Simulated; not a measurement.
# P2Fe4O8, a composed functional: a self-consistent calculation at fixed positions

Program: an electronic-structure code (development build), plane waves with its own PAW datasets. The cell is a known structure type with other elements put in, at an estimated volume. It was generated, and needn't be a real material.

## Input

Lengths are in Å, energies in eV and positions fractional. Keys for the starting density, mixing and convergence are left out.

```yaml
crystal:
  lattice:
    - [0.0, 4.262019, 4.262019]
    - [4.262019, 0.0, 4.262019]
    - [4.262019, 4.262019, 0.0]
  atoms:
    - { symbol: P, position: [0.0, 0.0, 0.0] }
    - { symbol: P, position: [0.25, 0.25, 0.25] }
    - { symbol: Fe, position: [0.625, 0.625, 0.625] }
    - { symbol: Fe, position: [0.125, 0.625, 0.625] }
    - { symbol: Fe, position: [0.625, 0.625, 0.125] }
    - { symbol: Fe, position: [0.625, 0.125, 0.625] }
    - { symbol: O, position: [0.375, 0.375, 0.375] }
    - { symbol: O, position: [0.375, 0.875, 0.875] }
    - { symbol: O, position: [0.375, 0.375, 0.875] }
    - { symbol: O, position: [0.875, 0.375, 0.875] }
    - { symbol: O, position: [0.875, 0.375, 0.375] }
    - { symbol: O, position: [0.875, 0.875, 0.875] }
    - { symbol: O, position: [0.375, 0.875, 0.375] }
    - { symbol: O, position: [0.875, 0.875, 0.375] }
kpoints:
  mp_grid: { grid: [4, 4, 4], shift: [0.0, 0.0, 0.0] }
magnetization:
  spin_polarized: false
scf:
  occupations: { method: fermi_dirac }
  lower_state_search: "off"
hamiltonian:
  pseudopotentials: { kind: paw }
  xc: { exchange: { pbe: 0.29, rpw86: 0.71 }, correlation: lyp }
basis:
  ecutwfc: 420
```

## Result

- Free energy: -24098.1338 eV per cell, -1721.2953 eV per atom (its zero depends on the PAW datasets)
- Energy extrapolated to zero smearing: -24097.9124 eV per cell
- Valence electrons: 122
- k-points at the start of the run: 8
- Spin: not polarised

Electrons near each atom are the smooth valence density's integral over a sphere (radii in Å: P 1.39, Fe 1.40, O 0.95). The spheres may overlap, only waves up to 11 Å⁻¹ are summed, and the values aren't ionic charges.

| Atom | Electrons |
|---|---|
| P 1 | 5.33 |
| P 2 | 5.33 |
| Fe 3 | 15.58 |
| Fe 4 | 15.58 |
| Fe 5 | 15.58 |
| Fe 6 | 15.58 |
| O 7 | 5.66 |
| O 8 | 5.66 |
| O 9 | 5.66 |
| O 10 | 5.66 |
| O 11 | 5.66 |
| O 12 | 5.66 |
| O 13 | 5.66 |
| O 14 | 5.66 |

Long-wave Fourier components of the smooth valence density, as its integral over the cell times exp(-iG·r), in electrons:

| h k l | d, Å | Re | Im |
|---|---|---|---|
| 0 0 1 | 4.921 | -16.4 | 16.4 |
| 0 1 0 | 4.921 | -16.4 | 16.4 |
| 1 0 0 | 4.921 | -16.4 | 16.4 |
| 1 1 1 | 4.921 | -16.4 | -16.4 |
| 0 1 -1 | 3.014 | 3.02 | 0.00 |
| 1 0 -1 | 3.014 | 3.02 | 0.00 |
| 1 1 2 | 3.014 | 3.02 | 0.00 |
| 1 2 1 | 3.014 | 3.02 | 0.00 |
| 1 -1 0 | 3.014 | 3.02 | 0.00 |
| 2 1 1 | 3.014 | 3.02 | 0.00 |
| 0 1 2 | 2.570 | 15.7 | 15.7 |
| 0 2 1 | 2.570 | 15.7 | 15.7 |
| 1 0 2 | 2.570 | 15.7 | 15.7 |
| 1 1 -1 | 2.570 | 15.7 | -15.7 |

This state isn't known to be the ground state.
